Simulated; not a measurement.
# Ca2PbGeS4, r2SCAN: a self-consistent calculation at fixed positions

Program: an electronic-structure code (development build), plane waves with its own PAW datasets. The cell is a known structure type with other elements put in, then strained and with its atoms displaced. It was generated, and needn't be a real material.

## Input

Lengths are in Å, energies in eV and positions fractional. Keys for the starting density, mixing and convergence are left out.

```yaml
crystal:
  lattice:
    - [-3.259731, 3.373145, 4.166857]
    - [3.346157, -3.372971, 4.238927]
    - [3.29328, 3.40652, -4.166711]
  atoms:
    - { symbol: Ca, position: [0.759694, 0.251802, 0.509156] }
    - { symbol: Ca, position: [0.276287, 0.752029, 0.517922] }
    - { symbol: Pb, position: [0.482504, 0.48542, 0.98918] }
    - { symbol: Ge, position: [0.994609, 0.005076, 0.018615] }
    - { symbol: S, position: [0.355948, 0.366635, 0.397221] }
    - { symbol: S, position: [0.635925, 0.002588, 0.997553] }
    - { symbol: S, position: [0.957177, 0.947732, 0.611158] }
    - { symbol: S, position: [0.007194, 0.663477, 0.007687] }
kpoints:
  mp_grid: { grid: [4, 4, 4], shift: [0.5, 0.5, 0.0] }
magnetization:
  spin_polarized: false
scf:
  occupations: { method: fermi_dirac }
  lower_state_search: "off"
hamiltonian:
  pseudopotentials: { kind: paw }
  xc: r2scan
basis:
  ecutwfc: 500
```

## Result

- Free energy: -23497.2115 eV per cell, -2937.1514 eV per atom (its zero depends on the PAW datasets)
- Energy extrapolated to zero smearing: -23497.1449 eV per cell
- Valence electrons: 72
- k-points at the start of the run: 32
- Spin: not polarised

Electrons near each atom are the smooth valence density's integral over a sphere (radii in Å: Ca 1.40, Pb 1.40, Ge 1.40, S 1.32). The spheres may overlap, only waves up to 11 Å⁻¹ are summed, and the values aren't ionic charges.

| Atom | Electrons |
|---|---|
| Ca 1 | 8.63 |
| Ca 2 | 8.76 |
| Pb 3 | 11.84 |
| Ge 4 | 13.32 |
| S 5 | 5.46 |
| S 6 | 5.54 |
| S 7 | 5.40 |
| S 8 | 5.51 |

Long-wave Fourier components of the smooth valence density, as its integral over the cell times exp(-iG·r), in electrons:

| h k l | d, Å | Re | Im |
|---|---|---|---|
| 0 1 -1 | 5.277 | 5.58 | 1.37 |
| 1 0 0 | 5.276 | 3.41 | 0.14 |
| 0 1 0 | 5.264 | 4.57 | 0.60 |
| 1 0 -1 | 5.156 | 4.75 | 2.25 |
| 0 0 1 | 4.767 | 9.07 | 0.69 |
| 1 -1 0 | 4.720 | 10.6 | 2.11 |
| 1 1 -1 | 4.202 | -1.06 | 2.28 |
| 1 -1 1 | 3.390 | 21.6 | -2.19 |
| 1 -1 -1 | 3.319 | 21.3 | 0.75 |
| 1 1 0 | 3.176 | 28.0 | 9.60 |
| 0 2 -1 | 3.162 | 29.0 | -6.05 |
| 1 1 -2 | 3.129 | 27.1 | 11.9 |
| 2 0 -1 | 3.115 | 29.2 | -7.02 |
| 1 0 1 | 2.860 | 1.77 | 2.94 |

This state isn't known to be the ground state.
